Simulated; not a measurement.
# Nb2Zr2Si2, a composed functional: a self-consistent calculation at fixed positions

Program: an electronic-structure code (development build), plane waves with its own PAW datasets. The cell is a known structure type with other elements put in, then strained and with its atoms displaced. It was generated, and needn't be a real material.

## Input

Lengths are in Å, energies in eV and positions fractional. Keys for the starting density, mixing and convergence are left out.

```yaml
crystal:
  lattice:
    - [3.964622, -0.101343, 0.131731]
    - [-0.101343, 3.74636, 0.070593]
    - [0.257117, 0.137785, 7.306453]
  atoms:
    - { symbol: Nb, position: [0.97687, 0.998782, 0.006101] }
    - { symbol: Nb, position: [0.497243, 0.501955, 0.017315] }
    - { symbol: Zr, position: [0.488684, 0.982877, 0.646075] }
    - { symbol: Zr, position: [0.039821, 0.498534, 0.374142] }
    - { symbol: Si, position: [0.479744, 0.004901, 0.26224] }
    - { symbol: Si, position: [0.047451, 0.471609, 0.737172] }
kpoints:
  mp_grid: { grid: [5, 5, 3], shift: [0.5, 0.5, 0.5] }
magnetization:
  spin_polarized: false
scf:
  occupations: { method: fermi_dirac, width: 0.0777 }
  lower_state_search: "off"
hamiltonian:
  pseudopotentials: { kind: paw }
  xc: { exchange: { rpw86: 0.4, b88: 0.6 }, correlation: pbesol }
basis:
  ecutwfc: 420
```

## Result

- Free energy: -18892.6435 eV per cell, -3148.7739 eV per atom (its zero depends on the PAW datasets)
- Energy extrapolated to zero smearing: -18892.6092 eV per cell
- Valence electrons: 58
- k-points at the start of the run: 38
- Spin: not polarised

Electrons near each atom are the smooth valence density's integral over a sphere (radii in Å: Nb 1.40, Zr 1.40, Si 1.40). The spheres may overlap, only waves up to 11 Å⁻¹ are summed, and the values aren't ionic charges.

| Atom | Electrons |
|---|---|
| Nb 1 | 11.63 |
| Nb 2 | 11.66 |
| Zr 3 | 10.09 |
| Zr 4 | 10.10 |
| Si 5 | 3.80 |
| Si 6 | 3.73 |

Long-wave Fourier components of the smooth valence density, as its integral over the cell times exp(-iG·r), in electrons:

| h k l | d, Å | Re | Im |
|---|---|---|---|
| 0 0 1 | 7.290 | 8.70 | -0.82 |
| 1 0 0 | 3.953 | -0.40 | -2.28 |
| 0 1 0 | 3.740 | -0.02 | 0.51 |
| 0 0 2 | 3.645 | 10.9 | -2.22 |
| 1 0 1 | 3.581 | -1.13 | -3.97 |
| 0 1 1 | 3.384 | 0.34 | 7.46 |
| 1 0 -1 | 3.377 | -0.04 | 9.05 |
| 0 1 -1 | 3.275 | 1.07 | -7.79 |
| 1 -1 0 | 2.794 | 0.05 | 2.95 |
| 1 0 2 | 2.778 | 2.46 | 12.3 |
| 0 1 2 | 2.665 | -0.58 | -8.69 |
| 1 1 0 | 2.646 | 0.32 | 1.25 |
| 1 -1 1 | 2.626 | 18.3 | -1.34 |
| 1 -1 -1 | 2.592 | 17.2 | 1.25 |

This state isn't known to be the ground state.
